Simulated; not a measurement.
# Sm2Pd4Ga4, PBE: a self-consistent calculation at fixed positions

Program: an electronic-structure code (development build), plane waves with its own PAW datasets. The cell matches entry 4312427 of the Crystallography Open Database, at 0.985 times its volume per atom.

## Input

Lengths are in Å, energies in eV and positions fractional. Keys for the starting density, mixing and convergence are left out.

```yaml
crystal:
  lattice:
    - [0.0, 0.0, 10.36321907]
    - [4.19643699, 0.0, 0.0]
    - [0.0, 4.19643699, 0.0]
  atoms:
    - { symbol: Sm, position: [0.0, 0.0, 0.0], spin: 5.0 }
    - { symbol: Sm, position: [0.5, 0.5, 0.5], spin: 5.0 }
    - { symbol: Pd, position: [0.25, 0.0, 0.5], spin: 1.0 }
    - { symbol: Pd, position: [0.75, 0.5, 0.0], spin: 1.0 }
    - { symbol: Pd, position: [0.25, 0.5, 0.0], spin: 1.0 }
    - { symbol: Pd, position: [0.75, 0.0, 0.5], spin: 1.0 }
    - { symbol: Ga, position: [0.3814, 0.0, 0.0] }
    - { symbol: Ga, position: [0.8814, 0.5, 0.5] }
    - { symbol: Ga, position: [0.1186, 0.5, 0.5] }
    - { symbol: Ga, position: [0.6186, 0.0, 0.0] }
kpoints:
  mp_grid: { grid: [2, 4, 4], shift: [0.5, 0.5, 0.5] }
magnetization:
  spin_polarized: true
scf:
  occupations: { method: fermi_dirac }
hamiltonian:
  pseudopotentials: { kind: paw }
  xc: pbe
basis:
  ecutwfc: 420
```

## Result

- Free energy: -59519.7647 eV per cell, -5951.9765 eV per atom (its zero depends on the PAW datasets)
- Energy extrapolated to zero smearing: -59519.4304 eV per cell
- Valence electrons: 156
- k-points at the start of the run: 16 (the crystal's symmetry wasn't imposed)
- Spin: collinear
- Total spin moment of the cell: about 12.0 μB

Electrons near each atom are the smooth valence density's integral over a sphere (radii in Å: Sm 1.40, Pd 1.40, Ga 1.40). The spheres may overlap, only waves up to 11 Å⁻¹ are summed, and the values aren't ionic charges. The spin moments are the program's own, from other spheres that don't overlap.

| Atom | Electrons | Spin moment, μB |
|---|---|---|
| Sm 1 | 13.75 | 5.61 |
| Sm 2 | 13.75 | 5.61 |
| Pd 3 | 17.49 | 0.04 |
| Pd 4 | 17.49 | 0.04 |
| Pd 5 | 17.49 | 0.04 |
| Pd 6 | 17.49 | 0.04 |
| Ga 7 | 12.41 | 0.01 |
| Ga 8 | 12.41 | 0.01 |
| Ga 9 | 12.41 | 0.01 |
| Ga 10 | 12.41 | 0.01 |

Long-wave Fourier components of the smooth valence density, as its integral over the cell times exp(-iG·r), in electrons:

| h k l | d, Å | Re | Im |
|---|---|---|---|
| 2 0 0 | 5.182 | -32.9 | 0.00 |
| 1 0 1 | 3.890 | -8.73 | 0.00 |
| 1 0 -1 | 3.890 | -8.73 | 0.00 |
| 1 1 0 | 3.890 | -8.73 | 0.00 |
| 1 -1 0 | 3.890 | -8.73 | 0.00 |
| 0 1 1 | 2.967 | 7.17 | 0.00 |
| 0 1 -1 | 2.967 | 7.17 | 0.00 |
| 3 0 1 | 2.667 | 36.3 | 0.00 |
| 3 0 -1 | 2.667 | 36.3 | 0.00 |
| 3 1 0 | 2.667 | 36.3 | 0.00 |
| 3 -1 0 | 2.667 | 36.3 | 0.00 |
| 4 0 0 | 2.591 | 22.7 | 0.00 |
| 2 1 1 | 2.575 | 58.0 | 0.00 |
| 2 1 -1 | 2.575 | 58.0 | 0.00 |

This state isn't known to be the ground state. An open f shell has many self-consistent states, and a run often ends in a higher one.
